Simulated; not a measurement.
# Pr4PbZn10, PBE: a self-consistent calculation at fixed positions

Program: an electronic-structure code (development build), plane waves with its own PAW datasets. The cell is a crystal's, with a point defect. It was generated, and needn't be a real material.

## Input

Lengths are in Å, energies in eV and positions fractional. Keys for the starting density, mixing and convergence are left out.

```yaml
crystal:
  lattice:
    - [4.398721, 0.016367, 0.053193]
    - [2.168868, -8.415264, 0.0279]
    - [-0.10873, 0.001431, -9.031651]
  atoms:
    - { symbol: Pr, position: [0.79544, 0.411911, 0.750617] }
    - { symbol: Pr, position: [0.207659, 0.588104, 0.249652] }
    - { symbol: Pr, position: [0.983628, 0.00116, 0.002827] }
    - { symbol: Pr, position: [0.969084, 0.9938, 0.511693] }
    - { symbol: Pb, position: [0.436912, 0.104016, 0.766575] }
    - { symbol: Zn, position: [0.191026, 0.628927, 0.891625] }
    - { symbol: Zn, position: [0.813885, 0.369723, 0.388207] }
    - { symbol: Zn, position: [0.810613, 0.37618, 0.11446] }
    - { symbol: Zn, position: [0.195838, 0.629878, 0.611503] }
    - { symbol: Zn, position: [0.332224, 0.31658, 0.985703] }
    - { symbol: Zn, position: [0.652407, 0.681831, 0.484678] }
    - { symbol: Zn, position: [0.649441, 0.67908, 0.018656] }
    - { symbol: Zn, position: [0.356126, 0.313286, 0.510164] }
    - { symbol: Zn, position: [0.617486, 0.778422, 0.75086] }
    - { symbol: Zn, position: [0.382611, 0.218398, 0.252964] }
kpoints:
  mp_grid: { grid: [4, 2, 2], shift: [0.5, 0.5, 0.5] }
magnetization:
  spin_polarized: false
scf:
  occupations: { method: fermi_dirac }
  lower_state_search: "off"
hamiltonian:
  pseudopotentials: { kind: paw }
  xc: pbe
basis:
  ecutwfc: 420
```

## Result

- Free energy: -72836.1122 eV per cell, -4855.7408 eV per atom (its zero depends on the PAW datasets)
- Energy extrapolated to zero smearing: -72835.0858 eV per cell
- Valence electrons: 186
- k-points at the start of the run: 8
- Spin: not polarised

Electrons near each atom are the smooth valence density's integral over a sphere (radii in Å: Pr 1.40, Pb 1.40, Zn 1.40). The spheres may overlap, only waves up to 11 Å⁻¹ are summed, and the values aren't ionic charges.

| Atom | Electrons |
|---|---|
| Pr 1 | 10.47 |
| Pr 2 | 10.46 |
| Pr 3 | 10.33 |
| Pr 4 | 10.32 |
| Pb 5 | 12.27 |
| Zn 6 | 11.41 |
| Zn 7 | 11.42 |
| Zn 8 | 11.43 |
| Zn 9 | 11.40 |
| Zn 10 | 11.45 |
| Zn 11 | 11.35 |
| Zn 12 | 11.37 |
| Zn 13 | 11.40 |
| Zn 14 | 11.28 |
| Zn 15 | 11.21 |

Long-wave Fourier components of the smooth valence density, as its integral over the cell times exp(-iG·r), in electrons:

| h k l | d, Å | Re | Im |
|---|---|---|---|
| 0 0 1 | 9.030 | 1.27 | 12.5 |
| 0 1 0 | 8.423 | -32.5 | -7.42 |
| 0 1 -1 | 6.161 | 20.2 | -11.0 |
| 0 1 1 | 6.158 | -19.6 | 9.86 |
| 0 0 2 | 4.515 | 16.0 | 1.09 |
| 1 0 0 | 4.263 | -11.5 | -1.98 |
| 1 1 0 | 4.247 | -8.79 | 3.89 |
| 0 2 0 | 4.212 | -20.0 | -10.3 |
| 0 1 -2 | 3.980 | -5.26 | 5.56 |
| 0 1 2 | 3.978 | 0.07 | 6.65 |
| 1 0 -1 | 3.890 | -1.55 | 6.16 |
| 1 1 -1 | 3.879 | 0.28 | 6.35 |
| 1 0 1 | 3.821 | 2.62 | -9.76 |
| 0 2 -1 | 3.817 | -8.80 | -4.38 |

This state isn't known to be the ground state.
